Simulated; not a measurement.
# AgNa4P2, r2SCAN: a self-consistent calculation at fixed positions

Program: an electronic-structure code (development build), plane waves with its own PAW datasets. The cell is a known structure type with other elements put in, at an estimated volume. It was generated, and needn't be a real material.

## Input

Lengths are in Å, energies in eV and positions fractional. Keys for the starting density, mixing and convergence are left out.

```yaml
crystal:
  lattice:
    - [2.842487, 4.923332, 0.0]
    - [-2.842487, 4.923332, 0.0]
    - [-2.842487, 1.641107, 9.000963]
  atoms:
    - { symbol: Ag, position: [0.0, 0.0, 0.0] }
    - { symbol: Na, position: [0.3921, 0.2158, 0.1763] }
    - { symbol: Na, position: [0.6079, 0.7842, 0.8237] }
    - { symbol: P, position: [0.0884, 0.8232, 0.2652] }
    - { symbol: P, position: [0.9116, 0.1768, 0.7348] }
    - { symbol: Na, position: [0.208, 0.584, 0.624] }
    - { symbol: Na, position: [0.792, 0.416, 0.376] }
kpoints:
  mp_grid: { grid: [4, 4, 2], shift: [0.0, 0.5, 0.5] }
magnetization:
  spin_polarized: false
scf:
  occupations: { method: fermi_dirac }
  lower_state_search: "off"
hamiltonian:
  pseudopotentials: { kind: paw }
  xc: r2scan
basis:
  ecutwfc: 500
```

## Result

- Free energy: -15077.6803 eV per cell, -2153.9543 eV per atom (its zero depends on the PAW datasets)
- Energy extrapolated to zero smearing: -15077.6076 eV per cell
- Valence electrons: 65
- k-points at the start of the run: 10
- Spin: not polarised

Electrons near each atom are the smooth valence density's integral over a sphere (radii in Å: Ag 1.40, Na 1.40, P 1.39). The spheres may overlap, only waves up to 11 Å⁻¹ are summed, and the values aren't ionic charges.

| Atom | Electrons |
|---|---|
| Ag 1 | 18.13 |
| Na 2 | 8.12 |
| Na 3 | 8.12 |
| P 4 | 4.23 |
| P 5 | 4.23 |
| Na 6 | 8.12 |
| Na 7 | 8.12 |

Long-wave Fourier components of the smooth valence density, as its integral over the cell times exp(-iG·r), in electrons:

| h k l | d, Å | Re | Im |
|---|---|---|---|
| 0 0 1 | 9.001 | 12.7 | 0.00 |
| 0 1 1 | 4.843 | 14.2 | 0.00 |
| 1 1 0 | 4.843 | 14.2 | 0.00 |
| 1 0 0 | 4.843 | 14.2 | 0.00 |
| 0 1 0 | 4.625 | 8.98 | 0.00 |
| 1 0 -1 | 4.625 | 8.98 | 0.00 |
| 1 1 1 | 4.625 | 8.98 | 0.00 |
| 0 0 2 | 4.500 | 0.14 | 0.00 |
| 0 1 2 | 3.978 | 5.25 | 0.00 |
| 1 1 -1 | 3.978 | 5.25 | 0.00 |
| 1 0 1 | 3.978 | 5.25 | 0.00 |
| 1 0 -2 | 3.638 | 37.0 | 0.00 |
| 1 1 2 | 3.638 | 37.0 | 0.00 |
| 0 1 -1 | 3.638 | 37.0 | 0.00 |

This state isn't known to be the ground state.
